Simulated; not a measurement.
# F4Bi2Yb3, r2SCAN: a self-consistent calculation at fixed positions

Program: an electronic-structure code (development build), plane waves with its own PAW datasets. The cell is a slab in vacuum. It was generated, and needn't be a real material.

## Input

Lengths are in Å, energies in eV and positions fractional. Keys for the starting density, mixing and convergence are left out.

```yaml
crystal:
  lattice:
    - [10.099126, 0.0, 0.0]
    - [0.87875, -4.013725, 0.0]
    - [0.0, 0.0, 16.826399]
  atoms:
    - { symbol: F, position: [0.177241, 0.38473, 0.046067] }
    - { symbol: F, position: [0.213752, 0.830535, 0.165787] }
    - { symbol: F, position: [0.8497, 0.580974, 0.08485] }
    - { symbol: F, position: [0.90304, 0.020385, 0.207512] }
    - { symbol: Bi, position: [0.646599, 0.126571, 0.115345] }
    - { symbol: Bi, position: [0.38282, 0.814104, 0.018771] }
    - { symbol: Yb, position: [0.012845, 0.010696, 0.065967] }
    - { symbol: Yb, position: [0.355336, 0.299838, 0.144619] }
    - { symbol: Yb, position: [0.745955, 0.588147, 0.22549] }
kpoints:
  mp_grid: { grid: [2, 5, 1], shift: [0.0, 0.5, 0.0] }
magnetization:
  spin_polarized: false
scf:
  occupations: { method: fermi_dirac }
  lower_state_search: standard
hamiltonian:
  pseudopotentials: { kind: paw }
  xc: r2scan
basis:
  ecutwfc: 500
```

## Result

- Free energy: -69484.5328 eV per cell, -7720.5036 eV per atom (its zero depends on the PAW datasets)
- Energy extrapolated to zero smearing: -69484.3868 eV per cell
- Valence electrons: 130
- k-points at the start of the run: 6
- Spin: not polarised

Electrons near each atom are the smooth valence density's integral over a sphere (radii in Å: F 0.96, Bi 1.40, Yb 1.40). The spheres may overlap, only waves up to 11 Å⁻¹ are summed, and the values aren't ionic charges.

| Atom | Electrons |
|---|---|
| F 1 | 6.70 |
| F 2 | 6.70 |
| F 3 | 6.69 |
| F 4 | 6.68 |
| Bi 5 | 12.97 |
| Bi 6 | 12.84 |
| Yb 7 | 21.85 |
| Yb 8 | 22.07 |
| Yb 9 | 22.00 |

Long-wave Fourier components of the smooth valence density, as its integral over the cell times exp(-iG·r), in electrons:

| h k l | d, Å | Re | Im |
|---|---|---|---|
| 0 0 1 | 16.826 | 83.3 | -81.0 |
| 1 0 0 | 9.866 | 3.28 | 1.31 |
| 1 0 1 | 8.511 | 16.7 | -14.0 |
| 1 0 -1 | 8.511 | -8.80 | -12.9 |
| 0 0 2 | 8.413 | 2.94 | -81.3 |
| 1 0 2 | 6.402 | 1.57 | -29.3 |
| 1 0 -2 | 6.402 | 12.0 | -25.1 |
| 0 0 3 | 5.609 | -24.9 | -31.0 |
| 2 0 0 | 4.933 | -16.7 | 19.8 |
| 1 0 3 | 4.876 | -12.5 | -15.8 |
| 1 0 -3 | 4.876 | 33.6 | 0.38 |
| 2 0 1 | 4.734 | 14.8 | 34.7 |
| 2 0 -1 | 4.734 | -9.09 | -9.90 |
| 2 0 2 | 4.255 | 40.6 | 5.12 |

This state isn't known to be the ground state.
